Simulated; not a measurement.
# O7SrAl2B2, PBE: a self-consistent calculation at fixed positions

Program: an electronic-structure code (development build), plane waves with its own PAW datasets. The cell is strained, with displaced atoms. It was generated, and needn't be a real material.

## Input

Lengths are in Å, energies in eV and positions fractional. Keys for the starting density, mixing and convergence are left out.

```yaml
crystal:
  lattice:
    - [2.435772, 4.325619, 0.062695]
    - [-2.508894, 4.367836, -0.016671]
    - [0.153502, -2.854583, 7.825878]
  atoms:
    - { symbol: O, position: [0.500326, 0.495315, 0.502586] }
    - { symbol: O, position: [0.325441, 0.955664, 0.797106] }
    - { symbol: O, position: [0.508673, 0.311688, 0.793328] }
    - { symbol: O, position: [0.965076, 0.504354, 0.791524] }
    - { symbol: O, position: [0.487114, 0.040691, 0.202807] }
    - { symbol: O, position: [0.036078, 0.677058, 0.208361] }
    - { symbol: O, position: [0.672844, 0.493065, 0.206546] }
    - { symbol: Sr, position: [0.014734, 0.001545, 0.002006] }
    - { symbol: Al, position: [0.566532, 0.573529, 0.716739] }
    - { symbol: Al, position: [0.427221, 0.428275, 0.291502] }
    - { symbol: B, position: [0.733283, 0.732486, 0.208372] }
    - { symbol: B, position: [0.258525, 0.275359, 0.788399] }
kpoints:
  mp_grid: { grid: [4, 4, 3], shift: [0.0, 0.0, 0.5] }
magnetization:
  spin_polarized: false
scf:
  occupations: { method: fermi_dirac }
  lower_state_search: "off"
hamiltonian:
  pseudopotentials: { kind: paw }
  xc: pbe
basis:
  ecutwfc: 420
```

## Result

- Free energy: -8919.3256 eV per cell, -743.2771 eV per atom (its zero depends on the PAW datasets)
- Energy extrapolated to zero smearing: -8919.3256 eV per cell
- Valence electrons: 64
- k-points at the start of the run: 26
- Spin: not polarised

Electrons near each atom are the smooth valence density's integral over a sphere (radii in Å: O 0.95, Sr 1.40, Al 1.40, B 1.15). The spheres may overlap, only waves up to 11 Å⁻¹ are summed, and the values aren't ionic charges.

| Atom | Electrons |
|---|---|
| O 1 | 5.89 |
| O 2 | 5.90 |
| O 3 | 5.97 |
| O 4 | 5.99 |
| O 5 | 5.93 |
| O 6 | 5.94 |
| O 7 | 5.95 |
| Sr 8 | 8.03 |
| Al 9 | 4.68 |
| Al 10 | 4.70 |
| B 11 | 5.15 |
| B 12 | 5.35 |

Long-wave Fourier components of the smooth valence density, as its integral over the cell times exp(-iG·r), in electrons:

| h k l | d, Å | Re | Im |
|---|---|---|---|
| 0 0 1 | 7.838 | 12.3 | 0.03 |
| 1 1 -1 | 4.265 | -6.20 | -0.79 |
| 0 1 0 | 4.239 | -6.16 | -0.31 |
| 1 0 0 | 4.221 | -6.48 | -0.87 |
| 0 1 -1 | 4.093 | 2.52 | 0.01 |
| 1 1 0 | 4.091 | 1.97 | -0.39 |
| 1 0 -1 | 3.967 | 1.82 | -0.61 |
| 0 0 2 | 3.919 | -19.6 | -0.32 |
| 1 0 1 | 3.509 | 17.0 | -0.73 |
| 1 1 -2 | 3.476 | 17.4 | -0.51 |
| 0 1 1 | 3.448 | 17.6 | 0.12 |
| 0 1 -2 | 3.222 | 1.01 | -0.33 |
| 1 1 1 | 3.210 | 0.22 | -0.96 |
| 1 0 -2 | 3.107 | 0.15 | -0.50 |

This state isn't known to be the ground state.
